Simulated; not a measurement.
# C6Lu2Al6, PBE: a self-consistent calculation at fixed positions

Program: an electronic-structure code (development build), plane waves with its own PAW datasets. The cell is a known structure type with other elements put in, then strained and with its atoms displaced. It was generated, and needn't be a real material.

## Input

Lengths are in Å, energies in eV and positions fractional. Keys for the starting density, mixing and convergence are left out.

```yaml
crystal:
  lattice:
    - [3.417109, 0.002085, 0.001491]
    - [-1.706749, 2.956764, -0.000727]
    - [0.007457, 0.000107, 17.088665]
  atoms:
    - { symbol: C, position: [0.33884, 0.620336, 0.231205] }
    - { symbol: C, position: [0.713918, 0.390996, 0.739056] }
    - { symbol: C, position: [0.359888, 0.680579, 0.593418] }
    - { symbol: C, position: [0.554785, 0.288924, 0.086906] }
    - { symbol: C, position: [0.289538, 0.596679, 0.916014] }
    - { symbol: C, position: [0.665918, 0.383602, 0.416657] }
    - { symbol: Lu, position: [0.943486, 0.95086, 0.001948] }
    - { symbol: Lu, position: [0.022018, 0.080878, 0.49291] }
    - { symbol: Al, position: [0.354623, 0.70872, 0.123568] }
    - { symbol: Al, position: [0.652914, 0.248372, 0.623232] }
    - { symbol: Al, position: [0.373342, 0.657174, 0.375172] }
    - { symbol: Al, position: [0.636677, 0.330014, 0.88669] }
    - { symbol: Al, position: [0.260725, 0.612652, 0.749622] }
    - { symbol: Al, position: [0.610978, 0.275497, 0.233555] }
kpoints:
  mp_grid: { grid: [6, 6, 1], shift: [0.0, 0.0, 0.5] }
magnetization:
  spin_polarized: false
scf:
  occupations: { method: cold, width: 0.0686 }
  lower_state_search: "off"
hamiltonian:
  pseudopotentials: { kind: paw }
  xc: pbe
basis:
  ecutwfc: 420
```

## Result

- Free energy: -34193.6927 eV per cell, -2442.4066 eV per atom (its zero depends on the PAW datasets)
- Energy extrapolated to zero smearing: -34193.6919 eV per cell
- Valence electrons: 92
- k-points at the start of the run: 20
- Spin: not polarised

Electrons near each atom are the smooth valence density's integral over a sphere (radii in Å: C 1.06, Lu 1.40, Al 1.40). The spheres may overlap, only waves up to 11 Å⁻¹ are summed, and the values aren't ionic charges.

| Atom | Electrons |
|---|---|
| C 1 | 4.09 |
| C 2 | 4.04 |
| C 3 | 3.90 |
| C 4 | 3.98 |
| C 5 | 3.94 |
| C 6 | 3.96 |
| Lu 7 | 23.32 |
| Lu 8 | 23.26 |
| Al 9 | 3.34 |
| Al 10 | 3.08 |
| Al 11 | 2.68 |
| Al 12 | 2.77 |
| Al 13 | 3.02 |
| Al 14 | 2.91 |

Long-wave Fourier components of the smooth valence density, as the integral over the cell of the density times exp(-iG·r), in electrons:

| h k l | d, Å | Re | Im |
|---|---|---|---|
| 0 0 1 | 17.089 | 0.72 | -1.35 |
| 0 0 2 | 8.544 | 42.2 | -0.81 |
| 0 0 3 | 5.696 | -0.20 | -3.79 |
| 0 0 4 | 4.272 | 36.4 | 6.47 |
| 0 0 5 | 3.418 | 1.49 | -5.12 |
| 1 0 0 | 2.961 | 23.7 | 2.47 |
| 0 1 0 | 2.958 | 20.9 | -3.55 |
| 1 -1 0 | 2.957 | 27.3 | 6.96 |
| 1 0 1 | 2.917 | -2.28 | 7.10 |
| 1 0 -1 | 2.917 | -0.06 | 5.30 |
| 0 1 1 | 2.914 | 0.76 | 10.9 |
| 0 1 -1 | 2.914 | 2.01 | 13.9 |
| 1 -1 1 | 2.914 | 1.87 | -7.35 |
| 1 -1 -1 | 2.914 | 1.19 | -2.63 |

This state isn't known to be the ground state.
